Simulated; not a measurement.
# Cu2Sb8Eu2, r2SCAN: a self-consistent calculation at fixed positions

Program: an electronic-structure code (development build), plane waves with its own PAW datasets. The cell is a known structure type with other elements put in, at an estimated volume. It was generated, and needn't be a real material.

## Input

Lengths are in Å, energies in eV and positions fractional. Keys for the starting density, mixing and convergence are left out.

```yaml
crystal:
  lattice:
    - [4.631933, 0.0, 0.0]
    - [2.315966, -8.729333, 0.0]
    - [0.0, 0.0, -7.600989]
  atoms:
    - { symbol: Cu, position: [0.763, 0.474, 0.75] }
    - { symbol: Cu, position: [0.237, 0.526, 0.25] }
    - { symbol: Sb, position: [0.311, 0.378, 0.945] }
    - { symbol: Sb, position: [0.689, 0.622, 0.445] }
    - { symbol: Sb, position: [0.689, 0.622, 0.055] }
    - { symbol: Sb, position: [0.311, 0.378, 0.555] }
    - { symbol: Sb, position: [0.933, 0.134, 0.75] }
    - { symbol: Sb, position: [0.067, 0.866, 0.25] }
    - { symbol: Eu, position: [0.119, 0.762, 0.75] }
    - { symbol: Eu, position: [0.881, 0.238, 0.25] }
    - { symbol: Sb, position: [0.5, 0.0, 0.0] }
    - { symbol: Sb, position: [0.5, 0.0, 0.5] }
kpoints:
  mp_grid: { grid: [4, 2, 3], shift: [0.0, 0.5, 0.0] }
magnetization:
  spin_polarized: false
scf:
  occupations: { method: fermi_dirac }
  lower_state_search: standard
hamiltonian:
  pseudopotentials: { kind: paw }
  xc: r2scan
basis:
  ecutwfc: 500
```

## Result

- Free energy: -82802.4166 eV per cell, -6900.2014 eV per atom (its zero depends on the PAW datasets)
- Energy extrapolated to zero smearing: -82802.2043 eV per cell
- Valence electrons: 192
- k-points at the start of the run: 8
- Spin: not polarised

Electrons near each atom are the smooth valence density's integral over a sphere (radii in Å: Cu 1.40, Sb 1.40, Eu 1.40). The spheres may overlap, only waves up to 11 Å⁻¹ are summed, and the values aren't ionic charges.

| Atom | Electrons |
|---|---|
| Cu 1 | 18.50 |
| Cu 2 | 18.50 |
| Sb 3 | 13.11 |
| Sb 4 | 13.11 |
| Sb 5 | 13.11 |
| Sb 6 | 13.11 |
| Sb 7 | 13.04 |
| Sb 8 | 13.04 |
| Eu 9 | 14.68 |
| Eu 10 | 14.68 |
| Sb 11 | 13.00 |
| Sb 12 | 13.00 |

Long-wave Fourier components of the smooth valence density, as its integral over the cell times exp(-iG·r), in electrons:

| h k l | d, Å | Re | Im |
|---|---|---|---|
| 0 1 0 | 8.729 | -27.5 | 0.00 |
| 0 1 1 | 5.732 | 8.52 | 0.00 |
| 0 1 -1 | 5.732 | -8.52 | 0.00 |
| 1 0 0 | 4.477 | 2.00 | 0.00 |
| 1 1 0 | 4.477 | 1.99 | 0.00 |
| 0 2 0 | 4.365 | 28.8 | 0.00 |
| 1 0 1 | 3.858 | -11.6 | 0.00 |
| 1 0 -1 | 3.858 | 11.6 | 0.00 |
| 1 1 1 | 3.858 | 11.6 | 0.00 |
| 1 1 -1 | 3.858 | -11.6 | 0.00 |
| 0 0 2 | 3.800 | -22.6 | 0.00 |
| 0 2 1 | 3.785 | -6.98 | 0.00 |
| 0 2 -1 | 3.785 | 6.98 | 0.00 |
| 1 2 0 | 3.624 | 1.66 | 0.00 |

This state isn't known to be the ground state.
